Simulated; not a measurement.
# N4Sm4Rh3P3, PBE: a self-consistent calculation at fixed positions

Program: an electronic-structure code (development build), plane waves with its own PAW datasets. The cell is a stack of two films. It was generated, and needn't be a real material.

## Input

Lengths are in Å, energies in eV and positions fractional. Keys for the starting density, mixing and convergence are left out.

```yaml
crystal:
  lattice:
    - [3.533099, 0.020963, -0.010913]
    - [1.748395, -3.035242, 0.003005]
    - [-0.063462, -0.056816, 20.894721]
  atoms:
    - { symbol: "N", position: [0.85908, 0.456567, 0.108453] }
    - { symbol: "N", position: [0.184316, 0.814582, 0.242691] }
    - { symbol: "N", position: [0.533982, 0.111708, 0.386609] }
    - { symbol: "N", position: [0.835697, 0.47711, 0.529887] }
    - { symbol: Sm, position: [0.195425, 0.78495, 0.032448] }
    - { symbol: Sm, position: [0.539448, 0.16481, 0.178171] }
    - { symbol: Sm, position: [0.850531, 0.479969, 0.312458] }
    - { symbol: Sm, position: [0.165561, 0.821431, 0.457852] }
    - { symbol: Rh, position: [0.041927, 0.716135, 0.596438] }
    - { symbol: Rh, position: [0.359896, 0.052628, 0.739828] }
    - { symbol: Rh, position: [0.726474, 0.359865, 0.881686] }
    - { symbol: P, position: [0.717365, 0.401684, 0.671945] }
    - { symbol: P, position: [0.019286, 0.699849, 0.812126] }
    - { symbol: P, position: [0.376871, 0.064082, 0.945434] }
kpoints:
  mp_grid: { grid: [6, 6, 1], shift: [0.5, 0.0, 0.5] }
magnetization:
  spin_polarized: false
scf:
  occupations: { method: fermi_dirac }
  lower_state_search: "off"
hamiltonian:
  pseudopotentials: { kind: paw }
  xc: pbe
basis:
  ecutwfc: 420
```

## Result

- Free energy: -55981.4430 eV per cell, -3998.6745 eV per atom (its zero depends on the PAW datasets)
- Energy extrapolated to zero smearing: -55980.0526 eV per cell
- Valence electrons: 150
- k-points at the start of the run: 18
- Spin: not polarised

Electrons near each atom are the smooth valence density's integral over a sphere (radii in Å: N 1.02, Sm 1.40, Rh 1.40, P 1.39). The spheres may overlap, only waves up to 11 Å⁻¹ are summed, and the values aren't ionic charges.

| Atom | Electrons |
|---|---|
| N 1 | 4.71 |
| N 2 | 4.79 |
| N 3 | 4.72 |
| N 4 | 4.70 |
| Sm 5 | 13.97 |
| Sm 6 | 13.84 |
| Sm 7 | 13.77 |
| Sm 8 | 13.77 |
| Rh 9 | 16.21 |
| Rh 10 | 16.32 |
| Rh 11 | 16.43 |
| P 12 | 4.59 |
| P 13 | 4.63 |
| P 14 | 5.00 |

Long-wave Fourier components of the smooth valence density, as its integral over the cell times exp(-iG·r), in electrons:

| h k l | d, Å | Re | Im |
|---|---|---|---|
| 0 0 1 | 20.894 | -1.83 | 1.79 |
| 0 0 2 | 10.447 | -3.13 | -0.49 |
| 0 0 3 | 6.965 | -3.61 | 2.97 |
| 0 0 4 | 5.223 | -0.51 | -1.40 |
| 0 0 5 | 4.179 | -1.87 | -0.53 |
| 0 0 6 | 3.482 | -8.55 | -8.49 |
| 1 0 0 | 3.072 | 8.07 | -3.71 |
| 0 1 0 | 3.046 | -0.37 | 5.97 |
| 1 0 -1 | 3.043 | -19.1 | 4.76 |
| 1 1 0 | 3.040 | 9.13 | -1.71 |
| 1 0 1 | 3.036 | -9.05 | 4.17 |
| 0 1 1 | 3.016 | 0.46 | -10.5 |
| 0 1 -1 | 3.011 | 0.46 | -18.5 |
| 1 1 -1 | 3.010 | 3.01 | -4.83 |

This state isn't known to be the ground state.
